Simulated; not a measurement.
# Rh6LaB2, a composed functional: a self-consistent calculation at fixed positions

Program: an electronic-structure code (development build), plane waves with its own PAW datasets. The cell is a crystal's, with a point defect. It was generated, and needn't be a real material.

## Input

Lengths are in Å, energies in eV and positions fractional. Keys for the starting density, mixing and convergence are left out.

```yaml
crystal:
  lattice:
    - [4.277671, -0.006447, -4.308802]
    - [-0.0071, 4.319937, -0.000653]
    - [4.331441, -0.007754, 4.362572]
  atoms:
    - { symbol: Rh, position: [0.2711, 0.518604, 0.780662] }
    - { symbol: Rh, position: [0.711491, 0.475364, 0.2403] }
    - { symbol: Rh, position: [0.007643, 0.014282, 0.484641] }
    - { symbol: Rh, position: [0.519944, 0.984378, 0.99797] }
    - { symbol: Rh, position: [0.269651, 0.497315, 0.254591] }
    - { symbol: Rh, position: [0.781222, 0.509438, 0.749839] }
    - { symbol: La, position: [0.986724, 0.997072, 0.013082] }
    - { symbol: B, position: [0.954797, 0.522789, 0.489229] }
    - { symbol: B, position: [0.445203, 0.458003, 0.002892] }
kpoints:
  mp_grid: { grid: [3, 4, 3], shift: [0.0, 0.0, 0.0] }
magnetization:
  spin_polarized: false
scf:
  occupations: { method: fermi_dirac }
  lower_state_search: "off"
hamiltonian:
  pseudopotentials: { kind: paw }
  xc: { exchange: { rpbe: 0.66, b88: 0.34 }, correlation: pbe }
basis:
  ecutwfc: 420
```

## Result

- Free energy: -45059.8254 eV per cell, -5006.6473 eV per atom (its zero depends on the PAW datasets)
- Energy extrapolated to zero smearing: -45059.6608 eV per cell
- Valence electrons: 119
- k-points at the start of the run: 19
- Spin: not polarised

Electrons near each atom are the smooth valence density's integral over a sphere (radii in Å: Rh 1.40, La 1.40, B 1.15). The spheres may overlap, only waves up to 11 Å⁻¹ are summed, and the values aren't ionic charges.

| Atom | Electrons |
|---|---|
| Rh 1 | 16.43 |
| Rh 2 | 16.25 |
| Rh 3 | 16.15 |
| Rh 4 | 16.22 |
| Rh 5 | 16.31 |
| Rh 6 | 16.26 |
| La 7 | 8.37 |
| B 8 | 3.13 |
| B 9 | 3.96 |

Long-wave Fourier components of the smooth valence density, as its integral over the cell times exp(-iG·r), in electrons:

| h k l | d, Å | Re | Im |
|---|---|---|---|
| 0 0 1 | 6.147 | 11.8 | -2.41 |
| 1 0 0 | 6.071 | 3.85 | 1.25 |
| 1 0 -1 | 4.335 | -24.1 | -3.53 |
| 0 1 0 | 4.320 | -24.0 | 0.04 |
| 1 0 1 | 4.304 | -24.9 | 3.78 |
| 0 1 -1 | 3.539 | 6.61 | 2.98 |
| 0 1 1 | 3.530 | -1.92 | 0.64 |
| 1 -1 0 | 3.523 | 6.76 | 3.00 |
| 1 1 0 | 3.516 | 10.4 | 0.87 |
| 0 0 2 | 3.074 | -14.1 | 5.16 |
| 1 1 -1 | 3.061 | -15.0 | 11.4 |
| 1 -1 -1 | 3.060 | -14.6 | 9.42 |
| 1 -1 1 | 3.054 | -14.5 | -1.11 |
| 1 1 1 | 3.044 | -13.3 | -2.48 |

This state isn't known to be the ground state.
